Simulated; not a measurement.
# F4C2Cr2, r2SCAN +U: a self-consistent calculation at fixed positions

Program: an electronic-structure code (development build), plane waves with its own PAW datasets. The cell is a known structure type with other elements put in, at an estimated volume. It was generated, and needn't be a real material.

## Input

Lengths are in Å, energies in eV and positions fractional. Keys for the starting density, mixing and convergence are left out.

```yaml
crystal:
  lattice:
    - [3.04305951, 0.0, 0.0]
    - [1.52152976, -3.14177521, 0.0]
    - [0.0, 0.0, -9.56060312]
  atoms:
    - { symbol: F, position: [0.3826, 0.2348, 0.6185] }
    - { symbol: F, position: [0.6174, 0.7652, 0.1185] }
    - { symbol: F, position: [0.6174, 0.7652, 0.3815] }
    - { symbol: F, position: [0.3826, 0.2348, 0.8815] }
    - { symbol: C, position: [0.3889, 0.2222, 0.75] }
    - { symbol: C, position: [0.6111, 0.7778, 0.25] }
    - { symbol: Cr, position: [0.0, 0.0, 0.0] }
    - { symbol: Cr, position: [0.0, 0.0, 0.5] }
kpoints:
  mp_grid: { grid: [7, 6, 2], shift: [0.5, 0.0, 0.5] }
magnetization:
  spin_polarized: true
scf:
  occupations: { method: fermi_dirac }
hamiltonian:
  pseudopotentials: { kind: paw }
  xc: r2scan
  hubbard: { projectors: atomic, sites: [{ species: Cr, l: d, u_eff: 6.26 }] }
basis:
  ecutwfc: 500
```

## Result

- Free energy: -10478.6606 eV per cell, -1309.8326 eV per atom (its zero depends on the PAW datasets)
- Energy extrapolated to zero smearing: -10478.6144 eV per cell
- Valence electrons: 64
- k-points at the start of the run: 22
- Spin: collinear
- Total spin moment of the cell: about 5.0 μB

Electrons near each atom are the smooth valence density's integral over a sphere (radii in Å: F 0.96, C 1.06, Cr 1.40). The spheres may overlap, only waves up to 11 Å⁻¹ are summed, and the values aren't ionic charges. The spin moments are the program's own, from other spheres that don't overlap.

| Atom | Electrons | Spin moment, μB |
|---|---|---|
| F 1 | 7.08 | -0.17 |
| F 2 | 7.08 | -0.17 |
| F 3 | 7.08 | -0.17 |
| F 4 | 7.08 | -0.17 |
| C 5 | 5.54 | -0.59 |
| C 6 | 5.54 | -0.59 |
| Cr 7 | 13.50 | 3.65 |
| Cr 8 | 13.50 | 3.65 |

Long-wave Fourier components of the smooth valence density, as its integral over the cell times exp(-iG·r), in electrons:

| h k l | d, Å | Re | Im |
|---|---|---|---|
| 0 0 2 | 4.780 | 19.0 | 0.00 |
| 0 1 0 | 3.142 | 22.6 | 0.00 |
| 0 1 1 | 2.985 | 18.6 | 0.00 |
| 0 1 -1 | 2.985 | -18.6 | 0.00 |
| 1 1 0 | 2.739 | 0.06 | 0.00 |
| 1 0 0 | 2.739 | 0.06 | 0.00 |
| 1 0 1 | 2.633 | 11.4 | 0.00 |
| 1 0 -1 | 2.633 | -11.4 | 0.00 |
| 1 1 1 | 2.633 | -11.4 | 0.00 |
| 1 1 -1 | 2.633 | 11.4 | 0.00 |
| 0 1 2 | 2.626 | 17.0 | 0.00 |
| 0 1 -2 | 2.626 | 17.0 | 0.00 |
| 0 0 4 | 2.390 | 1.67 | 0.00 |
| 1 0 2 | 2.376 | 17.5 | 0.00 |

This state isn't known to be the ground state.
